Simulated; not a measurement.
# OAsH2, a composed functional: a self-consistent calculation at fixed positions

Program: an electronic-structure code (development build), plane waves with its own PAW datasets. The system is an isolated atom, molecule or cluster in a periodic box.

## Input

Lengths are in Å, energies in eV and positions fractional. Keys for the starting density, mixing and convergence are left out.

```yaml
crystal:
  lattice:
    - [12.562329, 0.0, 0.0]
    - [0.0, 9.820304, 0.0]
    - [0.0, 0.0, 10.595978]
  atoms:
    - { symbol: O, position: [0.428106468, 0.474334708, 0.436024295] }
    - { symbol: As, position: [0.529351411, 0.479732112, 0.563975705], spin: -0.71 }
    - { symbol: H, position: [0.376373243, 0.542602739, 0.462938236] }
    - { symbol: H, position: [0.623626757, 0.457397261, 0.473286962] }
kpoints:
  mp_grid: { grid: [1, 1, 1], shift: [0.0, 0.0, 0.0] }
magnetization:
  spin_polarized: true
scf:
  occupations: { method: gaussian, width: 0.1233 }
  lower_state_search: "off"
hamiltonian:
  pseudopotentials: { kind: paw }
  xc: { exchange: pbe, correlation: pbe }
basis:
  ecutwfc: 420
```

## Result

- Free energy: -5453.5257 eV per cell, -1363.3814 eV per atom (its zero depends on the PAW datasets)
- Valence electrons: 23
- Spin: collinear
- Total spin moment of the cell: about -1.0 μB

Electrons near each atom are the smooth valence density's integral over a sphere (radii in Å: O 0.95, As 1.40, H 0.66). The spheres may overlap, only waves up to 11 Å⁻¹ are summed, and the values aren't ionic charges. The spin moments are the program's own, from other spheres that don't overlap.

| Atom | Electrons | Spin moment, μB |
|---|---|---|
| O 1 | 5.79 | -0.04 |
| As 2 | 14.20 | -0.07 |
| H 3 | 1.03 | 0.00 |
| H 4 | 0.69 | 0.01 |

Long-wave Fourier components of the smooth valence density, as its integral over the cell times exp(-iG·r), in electrons:

| h k l | d, Å | Re | Im |
|---|---|---|---|
| 1 0 0 | 12.562 | -21.1 | 0.11 |
| 0 0 1 | 10.596 | -20.5 | 2.86 |
| 0 1 0 | 9.820 | -21.8 | -2.86 |
| 1 0 1 | 8.100 | 16.7 | -3.13 |
| 1 0 -1 | 8.100 | 20.8 | 2.92 |
| 1 1 0 | 7.737 | 20.1 | 2.55 |
| 1 -1 0 | 7.737 | 19.8 | -2.70 |
| 0 1 1 | 7.203 | 19.7 | -0.16 |
| 0 1 -1 | 7.203 | 19.1 | 5.25 |
| 2 0 0 | 6.281 | 16.2 | -0.45 |
| 1 1 1 | 6.248 | -16.3 | 0.84 |
| 1 1 -1 | 6.248 | -19.5 | -5.34 |
| 1 -1 1 | 6.248 | -15.4 | 5.05 |
| 1 -1 -1 | 6.248 | -19.9 | -0.21 |

This state isn't known to be the ground state.
